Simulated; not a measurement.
# AgO2Fe, PBE with spin-orbit coupling: a self-consistent calculation at fixed positions

Program: an electronic-structure code (development build), plane waves with its own PAW datasets. The cell is strained, with displaced atoms. It was generated, and needn't be a real material.

## Input

Lengths are in Å, energies in eV and positions fractional. Keys for the starting density, mixing and convergence are left out.

```yaml
crystal:
  lattice:
    - [3.003351, 0.002806, -0.00945]
    - [-1.499245, 2.612946, -0.036495]
    - [-1.520133, 0.772994, 6.055098]
  atoms:
    - { symbol: Ag, position: [0.011761, 0.006839, 0.005321] }
    - { symbol: O, position: [0.120502, 0.891857, 0.340574] }
    - { symbol: O, position: [0.89263, 0.117595, 0.670303] }
    - { symbol: Fe, position: [0.525149, 0.519115, 0.500795], spin: 4, spin_axis: [-0.24165, 0.12288, 0.96255] }
kpoints:
  mp_grid: { grid: [7, 7, 3], shift: [0.0, 0.0, 0.0] }
magnetization:
  noncollinear: true
  spin_orbit: true
scf:
  occupations: { method: methfessel_paxton, width: 0.0159 }
hamiltonian:
  pseudopotentials: { kind: paw_fr }
  xc: pbe
basis:
  ecutwfc: 420
```

## Result

- Free energy: -13206.4834 eV per cell, -3301.6208 eV per atom (its zero depends on the PAW datasets)
- Energy extrapolated to zero smearing: -13206.4834 eV per cell
- Valence electrons: 47
- k-points at the start of the run: 147
- Spin: spinor wavefunctions
- Total spin moment of the cell: about (0.1, -1.0, 3.4) μB

Electrons near each atom are the smooth valence density's integral over a sphere (radii in Å: Ag 1.40, O 0.95, Fe 1.40). The spheres may overlap, only waves up to 11 Å⁻¹ are summed, and the values aren't ionic charges. The spin moments are the program's own, under a smooth weight round each atom that overlaps its neighbours', so an atom can show some of a neighbour's spin and they needn't add up to the total.

| Atom | Electrons | Spin moment (x, y, z), μB |
|---|---|---|
| Ag 1 | 18.22 | 0.00, -0.01, 0.05 |
| O 2 | 5.71 | 0.01, -0.14, 0.47 |
| O 3 | 5.69 | 0.01, -0.13, 0.43 |
| Fe 4 | 16.09 | 0.04, -0.87, 2.87 |

Long-wave Fourier components of the smooth valence density, as its integral over the cell times exp(-iG·r), in electrons:

| h k l | d, Å | Re | Im |
|---|---|---|---|
| 0 0 1 | 6.062 | -3.15 | -0.29 |
| 0 0 2 | 3.031 | 19.8 | -0.68 |
| 0 1 0 | 2.598 | 6.98 | 0.58 |
| 1 -1 -1 | 2.572 | 6.98 | 0.51 |
| 1 0 0 | 2.572 | 6.88 | 0.55 |
| 1 0 -1 | 2.519 | 22.3 | -1.99 |
| 1 -1 0 | 2.509 | 22.0 | -0.73 |
| 0 1 1 | 2.491 | 22.0 | -2.16 |
| 0 1 -1 | 2.297 | 12.6 | -1.22 |
| 1 -1 -2 | 2.248 | 12.5 | -0.28 |
| 1 0 1 | 2.240 | 12.2 | -2.05 |
| 1 0 -2 | 2.140 | -5.82 | 1.09 |
| 1 -1 1 | 2.127 | -5.80 | 0.07 |
| 0 1 2 | 2.091 | -5.76 | 0.74 |

This state isn't known to be the ground state.
